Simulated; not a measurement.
# Na4S4C4N4, PBE: a self-consistent calculation at fixed positions

Program: an electronic-structure code (development build), plane waves with its own PAW datasets. The cell is strained, with displaced atoms. It was generated, and needn't be a real material.

## Input

Lengths are in Å, energies in eV and positions fractional. Keys for the starting density, mixing and convergence are left out.

```yaml
crystal:
  lattice:
    - [13.561984, 0.000723, -0.001354]
    - [0.000221, 4.150597, -0.000772]
    - [-0.000573, -0.001069, 5.745997]
  atoms:
    - { symbol: Na, position: [0.395582, 0.247929, 0.933069] }
    - { symbol: Na, position: [0.108323, 0.736671, 0.436738] }
    - { symbol: Na, position: [0.894436, 0.255377, 0.577873] }
    - { symbol: Na, position: [0.607289, 0.741271, 0.070583] }
    - { symbol: S, position: [0.185547, 0.256554, 0.113305] }
    - { symbol: S, position: [0.314645, 0.745533, 0.608533] }
    - { symbol: S, position: [0.689777, 0.251353, 0.383053] }
    - { symbol: S, position: [0.815869, 0.72769, 0.890054] }
    - { symbol: C, position: [0.113166, 0.240965, 0.873784] }
    - { symbol: C, position: [0.390144, 0.74938, 0.370207] }
    - { symbol: C, position: [0.614144, 0.255345, 0.629309] }
    - { symbol: C, position: [0.892785, 0.740084, 0.124352] }
    - { symbol: "N", position: [0.063391, 0.239877, 0.711897] }
    - { symbol: "N", position: [0.438295, 0.740577, 0.198145] }
    - { symbol: "N", position: [0.562723, 0.246797, 0.781922] }
    - { symbol: "N", position: [0.933302, 0.748383, 0.291914] }
kpoints:
  mp_grid: { grid: [2, 4, 3], shift: [0.0, 0.0, 0.0] }
magnetization:
  spin_polarized: false
scf:
  occupations: { method: fermi_dirac, width: 0.021 }
  lower_state_search: "off"
hamiltonian:
  pseudopotentials: { kind: paw }
  xc: pbe
basis:
  ecutwfc: 420
```

## Result

- Free energy: -12098.4102 eV per cell, -756.1506 eV per atom (its zero depends on the PAW datasets)
- Energy extrapolated to zero smearing: -12098.4102 eV per cell
- Valence electrons: 96
- k-points at the start of the run: 14
- Spin: not polarised

Electrons near each atom are the smooth valence density's integral over a sphere (radii in Å: Na 1.40, S 1.32, C 1.06, N 1.02). The spheres may overlap, only waves up to 11 Å⁻¹ are summed, and the values aren't ionic charges.

| Atom | Electrons |
|---|---|
| Na 1 | 8.22 |
| Na 2 | 8.21 |
| Na 3 | 8.23 |
| Na 4 | 8.22 |
| S 5 | 5.57 |
| S 6 | 5.53 |
| S 7 | 5.48 |
| S 8 | 5.56 |
| C 9 | 4.86 |
| C 10 | 4.68 |
| C 11 | 4.90 |
| C 12 | 5.01 |
| N 13 | 5.38 |
| N 14 | 5.29 |
| N 15 | 5.45 |
| N 16 | 5.48 |

Long-wave Fourier components of the smooth valence density, as its integral over the cell times exp(-iG·r), in electrons:

| h k l | d, Å | Re | Im |
|---|---|---|---|
| 1 0 0 | 13.562 | 0.10 | 0.17 |
| 2 0 0 | 6.781 | 8.81 | 0.17 |
| 0 0 1 | 5.746 | 0.36 | 0.40 |
| 1 0 -1 | 5.291 | -14.2 | -0.47 |
| 1 0 1 | 5.290 | -14.2 | 0.70 |
| 3 0 0 | 4.521 | -0.72 | -0.05 |
| 2 0 -1 | 4.384 | 0.80 | -0.10 |
| 2 0 1 | 4.383 | 0.32 | 1.07 |
| 0 1 0 | 4.151 | -2.09 | -0.07 |
| 1 1 0 | 3.969 | -0.20 | -0.68 |
| 1 -1 0 | 3.969 | -0.28 | -0.54 |
| 3 0 -1 | 3.553 | -3.71 | -0.04 |
| 3 0 1 | 3.553 | -3.98 | -0.44 |
| 2 1 0 | 3.540 | -2.91 | -0.20 |

This state isn't known to be the ground state.
